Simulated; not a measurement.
# Co3In, r2SCAN: a self-consistent calculation at fixed positions

Program: an electronic-structure code (development build), plane waves with its own PAW datasets. The cell is a known structure type with other elements put in, then strained and with its atoms displaced. It was generated, and needn't be a real material.

## Input

Lengths are in Å, energies in eV and positions fractional. Keys for the starting density, mixing and convergence are left out.

```yaml
crystal:
  lattice:
    - [-0.01589, 2.844723, 2.992308]
    - [2.931802, -0.004088, 2.980506]
    - [2.854239, 2.755358, 0.073475]
  atoms:
    - { symbol: Co, position: [0.00371, 0.047053, 0.990542] }
    - { symbol: In, position: [0.507882, 0.55173, 0.513116] }
    - { symbol: Co, position: [0.25014, 0.282249, 0.217384] }
    - { symbol: Co, position: [0.709279, 0.776291, 0.798325] }
kpoints:
  mp_grid: { grid: [5, 5, 6], shift: [0.0, 0.0, 0.0] }
magnetization:
  spin_polarized: false
scf:
  occupations: { method: fermi_dirac }
  lower_state_search: "off"
hamiltonian:
  pseudopotentials: { kind: paw }
  xc: r2scan
basis:
  ecutwfc: 500
```

## Result

- Free energy: -21003.5516 eV per cell, -5250.8879 eV per atom (its zero depends on the PAW datasets)
- Energy extrapolated to zero smearing: -21003.4168 eV per cell
- Valence electrons: 64
- k-points at the start of the run: 76
- Spin: not polarised

Electrons near each atom are the smooth valence density's integral over a sphere (radii in Å: Co 1.39, In 1.40). The spheres may overlap, only waves up to 11 Å⁻¹ are summed, and the values aren't ionic charges.

| Atom | Electrons |
|---|---|
| Co 1 | 16.92 |
| In 2 | 12.12 |
| Co 3 | 17.09 |
| Co 4 | 17.09 |

Long-wave Fourier components of the smooth valence density, as its integral over the cell times exp(-iG·r), in electrons:

| h k l | d, Å | Re | Im |
|---|---|---|---|
| 1 0 0 | 3.375 | 1.59 | -0.33 |
| 0 1 0 | 3.354 | 4.37 | -1.13 |
| 1 1 1 | 3.346 | 2.56 | 0.55 |
| 0 0 1 | 3.235 | 11.7 | 1.12 |
| 1 1 0 | 2.948 | -5.93 | -5.30 |
| 0 1 1 | 2.899 | -4.70 | -0.24 |
| 1 0 1 | 2.800 | -4.90 | -2.40 |
| 1 2 1 | 2.090 | 31.0 | -14.4 |
| 2 1 1 | 2.062 | 33.4 | -4.70 |
| 1 -1 0 | 2.048 | 32.6 | 9.91 |
| 1 0 -1 | 2.045 | 32.3 | 2.54 |
| 0 1 -1 | 2.000 | 31.8 | -6.92 |
| 1 1 2 | 1.981 | 30.8 | -6.99 |
| 2 2 1 | 1.787 | 3.82 | -1.68 |

This state isn't known to be the ground state.
